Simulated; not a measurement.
# Mg12Sb8N, r2SCAN: a self-consistent calculation at fixed positions

Program: an electronic-structure code (development build), plane waves with its own PAW datasets. The cell is a crystal's, with a point defect. It was generated, and needn't be a real material.

## Input

Lengths are in Å, energies in eV and positions fractional. Keys for the starting density, mixing and convergence are left out.

```yaml
crystal:
  lattice:
    - [2.372322, 3.893705, -7.553688]
    - [-4.771564, 7.94332, 0.076899]
    - [2.224696, 3.94884, 7.5372]
  atoms:
    - { symbol: Mg, position: [0.956905, 0.011275, 0.936309] }
    - { symbol: Mg, position: [0.997794, 0.525869, 0.992844] }
    - { symbol: Mg, position: [0.478492, 0.967259, 0.517875] }
    - { symbol: Mg, position: [0.504005, 0.516037, 0.512253] }
    - { symbol: Sb, position: [0.078289, 0.157186, 0.3229] }
    - { symbol: Sb, position: [0.053099, 0.676826, 0.29496] }
    - { symbol: Sb, position: [0.522606, 0.174955, 0.75102] }
    - { symbol: Sb, position: [0.549347, 0.600782, 0.811436] }
    - { symbol: Sb, position: [0.419427, 0.351132, 0.195826] }
    - { symbol: Sb, position: [0.458316, 0.842961, 0.271529] }
    - { symbol: Sb, position: [0.963696, 0.359812, 0.696355] }
    - { symbol: Sb, position: [0.952814, 0.872729, 0.689354] }
    - { symbol: Mg, position: [0.345124, 0.132221, 0.969594] }
    - { symbol: Mg, position: [0.348874, 0.653718, 0.991087] }
    - { symbol: Mg, position: [0.832059, 0.194016, 0.472099] }
    - { symbol: Mg, position: [0.868988, 0.658217, 0.524158] }
    - { symbol: Mg, position: [0.174834, 0.303951, 0.540119] }
    - { symbol: Mg, position: [0.165208, 0.815662, 0.533985] }
    - { symbol: Mg, position: [0.625346, 0.355402, 0.026869] }
    - { symbol: Mg, position: [0.678186, 0.863436, 0.024919] }
    - { symbol: "N", position: [0.24283, 0.989029, 0.769061] }
kpoints:
  mp_grid: { grid: [3, 3, 3], shift: [0.0, 0.5, 0.5] }
magnetization:
  spin_polarized: false
scf:
  occupations: { method: gaussian, width: 0.036 }
  lower_state_search: "off"
hamiltonian:
  pseudopotentials: { kind: paw }
  xc: r2scan
total_charge: 1
basis:
  ecutwfc: 500
```

## Result

- Free energy: -75501.8397 eV per cell, -3595.3257 eV per atom (its zero depends on the PAW datasets)
- Energy extrapolated to zero smearing: -75501.8392 eV per cell
- Valence electrons: 244
- k-points at the start of the run: 14
- Spin: not polarised

Electrons near each atom are the smooth valence density's integral over a sphere (radii in Å: Mg 1.40, Sb 1.40, N 1.02). The spheres may overlap, only waves up to 11 Å⁻¹ are summed, and the values aren't ionic charges.

| Atom | Electrons |
|---|---|
| Mg 1 | 8.60 |
| Mg 2 | 8.55 |
| Mg 3 | 8.74 |
| Mg 4 | 8.65 |
| Sb 5 | 13.16 |
| Sb 6 | 13.23 |
| Sb 7 | 13.28 |
| Sb 8 | 13.37 |
| Sb 9 | 13.22 |
| Sb 10 | 13.18 |
| Sb 11 | 13.30 |
| Sb 12 | 13.23 |
| Mg 13 | 8.85 |
| Mg 14 | 8.84 |
| Mg 15 | 8.87 |
| Mg 16 | 8.97 |
| Mg 17 | 9.10 |
| Mg 18 | 8.92 |
| Mg 19 | 9.15 |
| Mg 20 | 8.78 |
| N 21 | 4.33 |

Long-wave Fourier components of the smooth valence density, as its integral over the cell times exp(-iG·r), in electrons:

| h k l | d, Å | Re | Im |
|---|---|---|---|
| 0 1 0 | 8.132 | 1.63 | -0.37 |
| 1 0 -1 | 7.544 | -10.0 | -0.17 |
| 1 0 0 | 7.092 | -1.82 | -12.7 |
| 0 0 1 | 7.015 | -11.2 | 13.7 |
| 0 1 1 | 7.013 | -1.48 | 2.66 |
| 1 1 0 | 6.972 | 1.95 | -1.51 |
| 1 -1 -1 | 5.589 | -2.38 | -6.55 |
| 1 1 -1 | 5.474 | -0.39 | 7.39 |
| 1 1 1 | 4.545 | 5.68 | 15.5 |
| 1 -1 0 | 4.497 | 7.57 | -9.27 |
| 0 1 -1 | 4.448 | -11.5 | -4.27 |
| 0 2 1 | 4.446 | 22.9 | 13.8 |
| 1 2 0 | 4.407 | -14.9 | 3.47 |
| 2 0 -1 | 4.280 | -2.82 | -3.68 |

This state isn't known to be the ground state.
